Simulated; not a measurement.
# Al2LuGe2Bi2K2Se4, r2SCAN: a self-consistent calculation at fixed positions

Program: an electronic-structure code (development build), plane waves with its own PAW datasets. The cell is a stack of two films. It was generated, and needn't be a real material.

## Input

Lengths are in Å, energies in eV and positions fractional. Keys for the starting density, mixing and convergence are left out.

```yaml
crystal:
  lattice:
    - [4.166623, 0.104737, 0.055259]
    - [-2.174013, -3.891128, -0.129208]
    - [0.297844, 0.632204, 23.349367]
  atoms:
    - { symbol: Al, position: [0.817229, 0.537252, 0.040727] }
    - { symbol: Al, position: [0.490401, 0.885122, 0.244225] }
    - { symbol: Lu, position: [0.168861, 0.210985, 0.141954] }
    - { symbol: Ge, position: [0.819988, 0.542255, 0.212422] }
    - { symbol: Ge, position: [0.490967, 0.865855, 0.069911] }
    - { symbol: Bi, position: [0.199186, 0.093552, 0.410568] }
    - { symbol: Bi, position: [0.522279, 0.761767, 0.756059] }
    - { symbol: K, position: [0.862892, 0.435815, 0.584638] }
    - { symbol: K, position: [0.205955, 0.108977, 0.929568] }
    - { symbol: Se, position: [0.543449, 0.774479, 0.48355] }
    - { symbol: Se, position: [0.856301, 0.436376, 0.83136] }
    - { symbol: Se, position: [0.855753, 0.427392, 0.336225] }
    - { symbol: Se, position: [0.188142, 0.097436, 0.682138] }
kpoints:
  mp_grid: { grid: [5, 5, 1], shift: [0.0, 0.0, 0.0] }
magnetization:
  spin_polarized: false
scf:
  occupations: { method: fermi_dirac }
  lower_state_search: "off"
hamiltonian:
  pseudopotentials: { kind: paw }
  xc: r2scan
basis:
  ecutwfc: 500
```

## Result

- Free energy: -74256.5987 eV per cell, -5712.0461 eV per atom (its zero depends on the PAW datasets)
- Energy extrapolated to zero smearing: -74256.5337 eV per cell
- Valence electrons: 171
- k-points at the start of the run: 13
- Spin: not polarised

Electrons near each atom are the smooth valence density's integral over a sphere (radii in Å: Al 1.40, Lu 1.40, Ge 1.40, Bi 1.40, K 1.40, Se 1.40). The spheres may overlap, only waves up to 11 Å⁻¹ are summed, and the values aren't ionic charges.

| Atom | Electrons |
|---|---|
| Al 1 | 1.99 |
| Al 2 | 1.88 |
| Lu 3 | 22.78 |
| Ge 4 | 13.10 |
| Ge 5 | 13.10 |
| Bi 6 | 12.57 |
| Bi 7 | 12.54 |
| K 8 | 7.81 |
| K 9 | 7.83 |
| Se 10 | 14.96 |
| Se 11 | 14.97 |
| Se 12 | 14.94 |
| Se 13 | 14.98 |

Long-wave Fourier components of the smooth valence density, as its integral over the cell times exp(-iG·r), in electrons:

| h k l | d, Å | Re | Im |
|---|---|---|---|
| 0 0 1 | 23.319 | -0.06 | -14.1 |
| 0 0 2 | 11.660 | -17.8 | -10.2 |
| 0 0 3 | 7.773 | -22.4 | -33.6 |
| 0 0 4 | 5.830 | -16.5 | 9.63 |
| 0 0 5 | 4.664 | -7.41 | 5.97 |
| 0 0 6 | 3.886 | 14.9 | 1.04 |
| 0 1 0 | 3.831 | -1.59 | -13.9 |
| 0 1 -1 | 3.813 | 12.1 | -16.1 |
| 0 1 1 | 3.749 | -7.42 | -1.35 |
| 1 -1 0 | 3.733 | 5.57 | -6.61 |
| 1 -1 1 | 3.713 | -3.45 | -1.57 |
| 0 1 -2 | 3.698 | 25.1 | 28.7 |
| 1 -1 -1 | 3.659 | 5.95 | 4.67 |
| 1 -1 2 | 3.605 | 14.3 | -3.68 |

This state isn't known to be the ground state.
